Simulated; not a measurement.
# Na2Cr2As2, PBE: a self-consistent calculation at fixed positions

Program: an electronic-structure code (development build), plane waves with its own PAW datasets. The cell is a known structure type with other elements put in, at an estimated volume. It was generated, and needn't be a real material.

## Input

Lengths are in Å, energies in eV and positions fractional. Keys for the starting density, mixing and convergence are left out.

```yaml
crystal:
  lattice:
    - [3.932675, 0.0, 0.0]
    - [-1.966338, 3.4058, 0.0]
    - [0.0, 0.0, 9.211932]
  atoms:
    - { symbol: Na, position: [0.0, 0.0, 0.0] }
    - { symbol: Na, position: [0.0, 0.0, 0.5] }
    - { symbol: Cr, position: [0.3333, 0.6667, 0.75] }
    - { symbol: Cr, position: [0.6666, 0.3333, 0.25] }
    - { symbol: As, position: [0.3333, 0.6667, 0.25] }
    - { symbol: As, position: [0.6666, 0.3333, 0.75] }
kpoints:
  mp_grid: { grid: [5, 5, 2], shift: [0.0, 0.0, 0.5] }
magnetization:
  spin_polarized: false
scf:
  occupations: { method: fermi_dirac }
  lower_state_search: "off"
hamiltonian:
  pseudopotentials: { kind: paw }
  xc: pbe
basis:
  ecutwfc: 420
```

## Result

- Free energy: -19437.7562 eV per cell, -3239.6260 eV per atom (its zero depends on the PAW datasets)
- Energy extrapolated to zero smearing: -19437.5274 eV per cell
- Valence electrons: 76
- k-points at the start of the run: 9
- Spin: not polarised

Electrons near each atom are the smooth valence density's integral over a sphere (radii in Å: Na 1.40, Cr 1.40, As 1.40). The spheres may overlap, only waves up to 11 Å⁻¹ are summed, and the values aren't ionic charges.

| Atom | Electrons |
|---|---|
| Na 1 | 8.30 |
| Na 2 | 8.30 |
| Cr 3 | 13.62 |
| Cr 4 | 13.62 |
| As 5 | 14.50 |
| As 6 | 14.50 |

Long-wave Fourier components of the smooth valence density, as its integral over the cell times exp(-iG·r), in electrons:

| h k l | d, Å | Re | Im |
|---|---|---|---|
| 0 0 2 | 4.606 | -32.9 | 0.00 |
| 0 1 0 | 3.406 | -7.06 | 0.00 |
| 1 -1 0 | 3.406 | -7.08 | -0.01 |
| 1 0 0 | 3.406 | -7.08 | -0.01 |
| 0 1 1 | 3.195 | 1.27 | 0.00 |
| 0 1 -1 | 3.195 | -1.27 | 0.00 |
| 1 -1 1 | 3.195 | 1.27 | 0.00 |
| 1 -1 -1 | 3.195 | -1.27 | 0.00 |
| 1 0 1 | 3.195 | -1.27 | 0.00 |
| 1 0 -1 | 3.195 | 1.27 | 0.00 |
| 0 1 2 | 2.739 | 31.1 | 0.00 |
| 0 1 -2 | 2.739 | 31.1 | 0.00 |
| 1 -1 2 | 2.739 | 31.1 | 0.01 |
| 1 -1 -2 | 2.739 | 31.1 | 0.01 |

This state isn't known to be the ground state.
